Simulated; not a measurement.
# Na8Zn4Si4, a composed functional: a self-consistent calculation at fixed positions

Program: an electronic-structure code (development build), plane waves with its own PAW datasets. The cell is a known structure type with other elements put in, then strained and with its atoms displaced. It was generated, and needn't be a real material.

## Input

Lengths are in Å, energies in eV and positions fractional. Keys for the starting density, mixing and convergence are left out.

```yaml
crystal:
  lattice:
    - [4.814398, -0.007002, 0.009401]
    - [-2.413263, 4.163678, -0.017502]
    - [0.036408, -0.057247, 18.42125]
  atoms:
    - { symbol: Na, position: [0.339283, 0.674411, 0.039699] }
    - { symbol: Na, position: [0.658137, 0.328949, 0.96125] }
    - { symbol: Zn, position: [0.989894, 0.997251, 0.383857] }
    - { symbol: Zn, position: [0.997721, 0.986016, 0.609562] }
    - { symbol: Na, position: [0.340438, 0.658806, 0.541699] }
    - { symbol: Na, position: [0.67501, 0.326958, 0.458239] }
    - { symbol: Zn, position: [0.01468, 0.020511, 0.135866] }
    - { symbol: Zn, position: [0.999753, 0.004865, 0.869904] }
    - { symbol: Si, position: [0.310717, 0.661992, 0.871117] }
    - { symbol: Si, position: [0.675892, 0.34025, 0.1232] }
    - { symbol: Na, position: [0.312782, 0.664667, 0.706891] }
    - { symbol: Na, position: [0.697069, 0.348031, 0.290695] }
    - { symbol: Na, position: [0.333232, 0.671802, 0.202597] }
    - { symbol: Na, position: [0.661135, 0.327411, 0.791365] }
    - { symbol: Si, position: [0.317359, 0.65582, 0.371334] }
    - { symbol: Si, position: [0.662874, 0.329025, 0.624456] }
kpoints:
  mp_grid: { grid: [4, 4, 1], shift: [0.0, 0.0, 0.5] }
magnetization:
  spin_polarized: false
scf:
  occupations: { method: fermi_dirac }
  lower_state_search: "off"
hamiltonian:
  pseudopotentials: { kind: paw }
  xc: { exchange: r2scan, correlation: pbe }
basis:
  ecutwfc: 500
```

## Result

- Free energy: -27765.1518 eV per cell, -1735.3220 eV per atom (its zero depends on the PAW datasets)
- Energy extrapolated to zero smearing: -27765.1365 eV per cell
- Valence electrons: 136
- k-points at the start of the run: 10
- Spin: not polarised

Electrons near each atom are the smooth valence density's integral over a sphere (radii in Å: Na 1.40, Zn 1.40, Si 1.40). The spheres may overlap, only waves up to 11 Å⁻¹ are summed, and the values aren't ionic charges.

| Atom | Electrons |
|---|---|
| Na 1 | 8.25 |
| Na 2 | 8.27 |
| Zn 3 | 11.00 |
| Zn 4 | 10.99 |
| Na 5 | 8.29 |
| Na 6 | 8.29 |
| Zn 7 | 11.00 |
| Zn 8 | 11.00 |
| Si 9 | 3.04 |
| Si 10 | 3.05 |
| Na 11 | 8.26 |
| Na 12 | 8.27 |
| Na 13 | 8.31 |
| Na 14 | 8.29 |
| Si 15 | 3.02 |
| Si 16 | 3.03 |

Long-wave Fourier components of the smooth valence density, as its integral over the cell times exp(-iG·r), in electrons:

| h k l | d, Å | Re | Im |
|---|---|---|---|
| 0 0 1 | 18.421 | -1.74 | -0.63 |
| 0 0 2 | 9.210 | 1.53 | -0.63 |
| 0 0 3 | 6.140 | -5.95 | 1.07 |
| 0 0 4 | 4.605 | -18.5 | -0.12 |
| 1 -1 0 | 4.172 | 3.07 | 0.61 |
| 1 0 0 | 4.162 | 6.80 | 0.01 |
| 0 1 0 | 4.160 | 4.76 | -0.58 |
| 1 -1 1 | 4.075 | -0.26 | -0.28 |
| 1 -1 -1 | 4.064 | -2.98 | 0.11 |
| 0 1 -1 | 4.063 | -0.46 | -1.25 |
| 1 0 1 | 4.060 | -1.78 | -3.07 |
| 1 0 -1 | 4.059 | -4.06 | -0.32 |
| 0 1 1 | 4.053 | -1.75 | -1.32 |
| 1 -1 2 | 3.810 | 19.2 | 0.63 |

This state isn't known to be the ground state.
